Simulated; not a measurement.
# F5AsCs, r2SCAN: a self-consistent calculation at fixed positions

Program: an electronic-structure code (development build), plane waves with its own PAW datasets. The cell is a crystal's, with a point defect. It was generated, and needn't be a real material.

## Input

Lengths are in Å, energies in eV and positions fractional. Keys for the starting density, mixing and convergence are left out.

```yaml
crystal:
  lattice:
    - [3.877218, 2.348034, 2.723201]
    - [-3.845965, 2.280793, 2.734154]
    - [-0.042606, -4.499649, 2.620759]
  atoms:
    - { symbol: F, position: [0.144924, 0.921342, 0.246933] }
    - { symbol: F, position: [0.251906, 0.177747, 0.888211] }
    - { symbol: F, position: [0.762765, 0.071948, 0.729309] }
    - { symbol: F, position: [0.709074, 0.833337, 0.09341] }
    - { symbol: F, position: [0.074499, 0.699217, 0.825609] }
    - { symbol: As, position: [0.998689, 0.001296, 0.983412] }
    - { symbol: Cs, position: [0.516561, 0.502614, 0.537477] }
kpoints:
  mp_grid: { grid: [4, 4, 4], shift: [0.0, 0.0, 0.0] }
magnetization:
  spin_polarized: false
scf:
  occupations: { method: fermi_dirac, width: 0.0724 }
  lower_state_search: "off"
hamiltonian:
  pseudopotentials: { kind: paw }
  xc: r2scan
basis:
  ecutwfc: 500
```

## Result

- Free energy: -14600.4597 eV per cell, -2085.7800 eV per atom (its zero depends on the PAW datasets)
- Energy extrapolated to zero smearing: -14600.4191 eV per cell
- Valence electrons: 59
- k-points at the start of the run: 36
- Spin: not polarised

Electrons near each atom are the smooth valence density's integral over a sphere (radii in Å: F 0.96, As 1.40, Cs 1.40). The spheres may overlap, only waves up to 11 Å⁻¹ are summed, and the values aren't ionic charges.

| Atom | Electrons |
|---|---|
| F 1 | 6.91 |
| F 2 | 6.79 |
| F 3 | 6.76 |
| F 4 | 6.73 |
| F 5 | 6.76 |
| As 6 | 16.73 |
| Cs 7 | 6.68 |

Long-wave Fourier components of the smooth valence density, as its integral over the cell times exp(-iG·r), in electrons:

| h k l | d, Å | Re | Im |
|---|---|---|---|
| 1 0 0 | 5.221 | 15.1 | -0.96 |
| 0 1 0 | 5.189 | 22.2 | 6.24 |
| 0 0 1 | 5.126 | 19.3 | 8.98 |
| 1 0 -1 | 3.944 | 18.0 | -4.71 |
| 0 1 -1 | 3.885 | 11.7 | 4.60 |
| 1 -1 0 | 3.861 | 19.8 | -3.12 |
| 1 1 0 | 3.523 | 12.8 | 7.07 |
| 0 1 1 | 3.448 | 23.8 | 1.57 |
| 1 0 1 | 3.426 | 14.0 | 0.46 |
| 1 1 -1 | 3.174 | 8.00 | 1.64 |
| 1 -1 -1 | 3.107 | 15.6 | 3.07 |
| 1 -1 1 | 3.062 | 9.01 | -4.38 |
| 1 1 1 | 2.692 | -9.52 | 1.15 |
| 2 0 0 | 2.610 | -1.65 | -10.7 |

This state isn't known to be the ground state.
